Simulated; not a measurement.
# Cu2O4Ga2, LDA with spin-orbit coupling: a self-consistent calculation at fixed positions

Program: an electronic-structure code (development build), plane waves with its own PAW datasets. The cell is a known structure type with other elements put in, at an estimated volume. It was generated, and needn't be a real material.

## Input

Lengths are in Å, energies in eV and positions fractional. Keys for the starting density, mixing and convergence are left out.

```yaml
crystal:
  lattice:
    - [3.146159, 0.0, 0.0]
    - [-1.573079, 2.724654, 0.0]
    - [0.0, 0.0, 12.059922]
  atoms:
    - { symbol: Cu, position: [0.3333, 0.6667, 0.25] }
    - { symbol: Cu, position: [0.6666, 0.3333, 0.75] }
    - { symbol: O, position: [0.3333, 0.6667, 0.0881] }
    - { symbol: O, position: [0.6666, 0.3333, 0.5881] }
    - { symbol: O, position: [0.3333, 0.6667, 0.4119] }
    - { symbol: O, position: [0.6667, 0.3334, 0.9119] }
    - { symbol: Ga, position: [0.0, 0.0, 0.0] }
    - { symbol: Ga, position: [0.0, 0.0, 0.5] }
kpoints:
  mp_grid: { grid: [7, 7, 2], shift: [0.0, 0.0, 0.0] }
magnetization:
  noncollinear: true
  spin_orbit: true
scf:
  occupations: { method: fermi_dirac }
hamiltonian:
  pseudopotentials: { kind: paw_fr }
  xc: lda
basis:
  ecutwfc: 420
```

## Result

- Free energy: -22746.5520 eV per cell, -2843.3190 eV per atom (its zero depends on the PAW datasets)
- Energy extrapolated to zero smearing: -22746.5463 eV per cell
- Valence electrons: 88
- k-points at the start of the run: 50
- Spin: spinor wavefunctions, with every site's spin moment under 0.01 μB

Electrons near each atom are the smooth valence density's integral over a sphere (radii in Å: Cu 1.40, O 0.95, Ga 1.40). The spheres may overlap, only waves up to 11 Å⁻¹ are summed, and the values aren't ionic charges.

| Atom | Electrons |
|---|---|
| Cu 1 | 18.53 |
| Cu 2 | 18.53 |
| O 3 | 5.62 |
| O 4 | 5.62 |
| O 5 | 5.62 |
| O 6 | 5.62 |
| Ga 7 | 12.23 |
| Ga 8 | 12.23 |

Long-wave Fourier components of the smooth valence density, as the integral over the cell of the density times exp(-iG·r), in electrons:

| h k l | d, Å | Re | Im |
|---|---|---|---|
| 0 0 2 | 6.030 | -2.09 | 0.00 |
| 0 0 4 | 3.015 | 36.5 | 0.00 |
| 0 1 0 | 2.725 | -5.10 | 0.00 |
| 1 0 0 | 2.725 | -5.11 | -0.01 |
| 1 -1 0 | 2.725 | -5.11 | -0.01 |
| 0 1 1 | 2.658 | 31.1 | 0.00 |
| 0 1 -1 | 2.658 | -31.1 | 0.00 |
| 1 0 1 | 2.658 | -31.1 | -0.01 |
| 1 0 -1 | 2.658 | 31.1 | 0.01 |
| 1 -1 1 | 2.658 | 31.1 | 0.01 |
| 1 -1 -1 | 2.658 | -31.1 | -0.01 |
| 0 1 2 | 2.483 | 25.9 | 0.00 |
| 0 1 -2 | 2.483 | 25.9 | 0.00 |
| 1 0 2 | 2.483 | 25.9 | 0.01 |

This state isn't known to be the ground state.
